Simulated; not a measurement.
# Li2TlMg, a composed functional: a self-consistent calculation at fixed positions

Program: an electronic-structure code (development build), plane waves with its own PAW datasets. The cell is strained, with displaced atoms. It was generated, and needn't be a real material.

## Input

Lengths are in Å, energies in eV and positions fractional. Keys for the starting density, mixing and convergence are left out.

```yaml
crystal:
  lattice:
    - [0.00427, 3.474589, 3.45594]
    - [3.465148, -0.026383, 3.486592]
    - [3.39704, 3.437134, 0.041725]
  atoms:
    - { symbol: Li, position: [0.221091, 0.275717, 0.248096] }
    - { symbol: Li, position: [0.730346, 0.80552, 0.711717] }
    - { symbol: Tl, position: [0.492136, 0.494468, 0.501919] }
    - { symbol: Mg, position: [0.926683, 0.089379, 0.981197] }
kpoints:
  mp_grid: { grid: [3, 3, 3], shift: [0, 0, 0] }
magnetization:
  spin_polarized: false
scf:
  occupations: { method: methfessel_paxton, width: 0.069 }
hamiltonian:
  pseudopotentials: { kind: paw }
  xc:
    exchange: pbe
    correlation: pbe
    exx: { coeff: 0.356, omega: 0.172 }
basis:
  ecutwfc: 420
```

## Result

The hybrid ran on the mesh above. Its free energy and density were then corrected to a 5×5×5 mesh, by adding the change that a PBE run showed between the two meshes.

- Free energy: -13783.6168 eV per cell, -3445.9042 eV per atom (its zero depends on the PAW datasets)
- Valence electrons: 29
- k-points at the start of the run: 14
- Spin: not polarised

Electrons near each atom are the smooth valence density's integral over a sphere (radii in Å: Li 1.40, Tl 1.40, Mg 1.40). The spheres may overlap, only waves up to 11 Å⁻¹ are summed, and the values aren't ionic charges.

| Atom | Electrons |
|---|---|
| Li 1 | 2.65 |
| Li 2 | 2.66 |
| Tl 3 | 11.33 |
| Mg 4 | 8.80 |

Long-wave Fourier components of the smooth valence density, as its integral over the cell times exp(-iG·r), in electrons:

| h k l | d, Å | Re | Im |
|---|---|---|---|
| 0 1 0 | 4.031 | -1.87 | -4.65 |
| 1 1 1 | 3.990 | -1.03 | -0.51 |
| 1 0 0 | 3.983 | -1.70 | 3.10 |
| 0 0 1 | 3.926 | -1.51 | 0.97 |
| 1 0 1 | 3.469 | 10.4 | 3.31 |
| 1 1 0 | 3.450 | 11.4 | 0.32 |
| 0 1 1 | 3.428 | 10.7 | -2.52 |
| 1 -1 0 | 2.461 | 11.7 | 6.87 |
| 1 2 1 | 2.458 | 14.0 | -3.51 |
| 2 1 1 | 2.450 | 14.2 | 4.17 |
| 0 1 -1 | 2.442 | 13.2 | -4.97 |
| 1 1 2 | 2.416 | 14.7 | 1.65 |
| 1 0 -1 | 2.406 | 14.3 | 2.54 |
| 1 -1 1 | 2.101 | -2.14 | 5.13 |

This state isn't known to be the ground state.
